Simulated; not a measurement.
# Co2Cl6, PBE: a self-consistent calculation at fixed positions

Program: an electronic-structure code (development build), plane waves with its own PAW datasets. The cell is a known structure type with other elements put in, at an estimated volume. It was generated, and needn't be a real material.

## Input

Lengths are in Å, energies in eV and positions fractional. Keys for the starting density, mixing and convergence are left out.

```yaml
crystal:
  lattice:
    - [6.099143, 0.0, 0.0]
    - [-3.049571, 5.282013, 0.0]
    - [0.0, 0.0, 5.508266]
  atoms:
    - { symbol: Co, position: [0.0, 0.0, 0.0] }
    - { symbol: Co, position: [0.0, 0.0, 0.5] }
    - { symbol: Cl, position: [0.3107, 0.3107, 0.25] }
    - { symbol: Cl, position: [0.0, 0.3107, 0.75] }
    - { symbol: Cl, position: [0.6893, 0.0, 0.25] }
    - { symbol: Cl, position: [0.6893, 0.6893, 0.75] }
    - { symbol: Cl, position: [0.0, 0.6893, 0.25] }
    - { symbol: Cl, position: [0.3107, 0.0, 0.75] }
kpoints:
  mp_grid: { grid: [4, 4, 3], shift: [0.0, 0.0, 0.0] }
magnetization:
  spin_polarized: false
scf:
  occupations: { method: methfessel_paxton, width: 0.0571 }
  lower_state_search: "off"
hamiltonian:
  pseudopotentials: { kind: paw }
  xc: pbe
basis:
  ecutwfc: 420
```

## Result

- Free energy: -16733.3419 eV per cell, -2091.6677 eV per atom (its zero depends on the PAW datasets)
- Energy extrapolated to zero smearing: -16733.3419 eV per cell
- Valence electrons: 76
- k-points at the start of the run: 8
- Spin: not polarised

Electrons near each atom are the smooth valence density's integral over a sphere (radii in Å: Co 1.39, Cl 1.28). The spheres may overlap, only waves up to 11 Å⁻¹ are summed, and the values aren't ionic charges.

| Atom | Electrons |
|---|---|
| Co 1 | 16.68 |
| Co 2 | 16.68 |
| Cl 3 | 6.14 |
| Cl 4 | 6.14 |
| Cl 5 | 6.14 |
| Cl 6 | 6.14 |
| Cl 7 | 6.14 |
| Cl 8 | 6.14 |

Long-wave Fourier components of the smooth valence density, as its integral over the cell times exp(-iG·r), in electrons:

| h k l | d, Å | Re | Im |
|---|---|---|---|
| 0 1 0 | 5.282 | 33.0 | 0.00 |
| 1 0 0 | 5.282 | 33.0 | 0.00 |
| 1 -1 0 | 5.282 | 33.0 | 0.00 |
| 2 -1 0 | 3.050 | 14.9 | 0.00 |
| 1 1 0 | 3.050 | 14.9 | 0.00 |
| 1 -2 0 | 3.050 | 14.9 | 0.00 |
| 0 0 2 | 2.754 | 5.44 | 0.00 |
| 1 1 1 | 2.668 | 14.5 | 0.00 |
| 1 1 -1 | 2.668 | -14.5 | 0.00 |
| 2 -1 1 | 2.668 | -14.5 | 0.00 |
| 2 -1 -1 | 2.668 | 14.5 | 0.00 |
| 1 -2 1 | 2.668 | 14.5 | 0.00 |
| 1 -2 -1 | 2.668 | -14.5 | 0.00 |
| 0 2 0 | 2.641 | 20.4 | 0.00 |

This state isn't known to be the ground state.
